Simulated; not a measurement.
# In4Na, PBE: a self-consistent calculation at fixed positions

Program: an electronic-structure code (development build), plane waves with its own PAW datasets. The cell is a known structure type with other elements put in, then strained and with its atoms displaced. It was generated, and needn't be a real material.

## Input

Lengths are in Å, energies in eV and positions fractional. Keys for the starting density, mixing and convergence are left out.

```yaml
crystal:
  lattice:
    - [0.143967, 4.495004, -0.029852]
    - [4.583704, 0.143967, -0.053326]
    - [2.434886, 2.35926, -6.077855]
  atoms:
    - { symbol: In, position: [0.748192, 0.27263, 0.463737] }
    - { symbol: In, position: [0.280301, 0.804886, 0.457947] }
    - { symbol: Na, position: [0.050963, 0.076468, 0.966942] }
    - { symbol: In, position: [0.343254, 0.393471, 0.220317] }
    - { symbol: In, position: [0.637426, 0.593015, 0.793682] }
kpoints:
  mp_grid: { grid: [4, 4, 3], shift: [0.5, 0.5, 0.5] }
magnetization:
  spin_polarized: false
scf:
  occupations: { method: gaussian, width: 0.173 }
  lower_state_search: "off"
hamiltonian:
  pseudopotentials: { kind: paw }
  xc: pbe
basis:
  ecutwfc: 420
```

## Result

- Free energy: -23876.7504 eV per cell, -4775.3501 eV per atom (its zero depends on the PAW datasets)
- Energy extrapolated to zero smearing: -23876.7410 eV per cell
- Valence electrons: 61
- k-points at the start of the run: 24
- Spin: not polarised

Electrons near each atom are the smooth valence density's integral over a sphere (radii in Å: In 1.40, Na 1.40). The spheres may overlap, only waves up to 11 Å⁻¹ are summed, and the values aren't ionic charges.

| Atom | Electrons |
|---|---|
| In 1 | 11.60 |
| In 2 | 11.59 |
| Na 3 | 8.23 |
| In 4 | 11.82 |
| In 5 | 11.56 |

Long-wave Fourier components of the smooth valence density, as its integral over the cell times exp(-iG·r), in electrons:

| h k l | d, Å | Re | Im |
|---|---|---|---|
| 0 0 1 | 6.035 | -8.54 | -3.94 |
| 0 1 1 | 4.311 | -9.13 | -2.01 |
| 0 1 0 | 4.247 | -7.16 | -4.59 |
| 1 0 1 | 4.223 | -8.68 | -0.90 |
| 1 0 0 | 4.190 | -6.41 | -2.88 |
| 1 1 1 | 3.310 | 5.61 | -1.50 |
| 1 -1 0 | 3.107 | 6.05 | -1.06 |
| 0 1 2 | 3.056 | 14.7 | -0.49 |
| 0 0 2 | 3.017 | 5.84 | 11.0 |
| 1 0 2 | 3.014 | 8.49 | 0.19 |
| 0 1 -1 | 2.988 | 9.30 | -2.87 |
| 1 0 -1 | 2.978 | 16.9 | -2.94 |
| 1 1 2 | 2.934 | 26.8 | -0.09 |
| 1 1 0 | 2.872 | 18.2 | -9.26 |

This state isn't known to be the ground state.
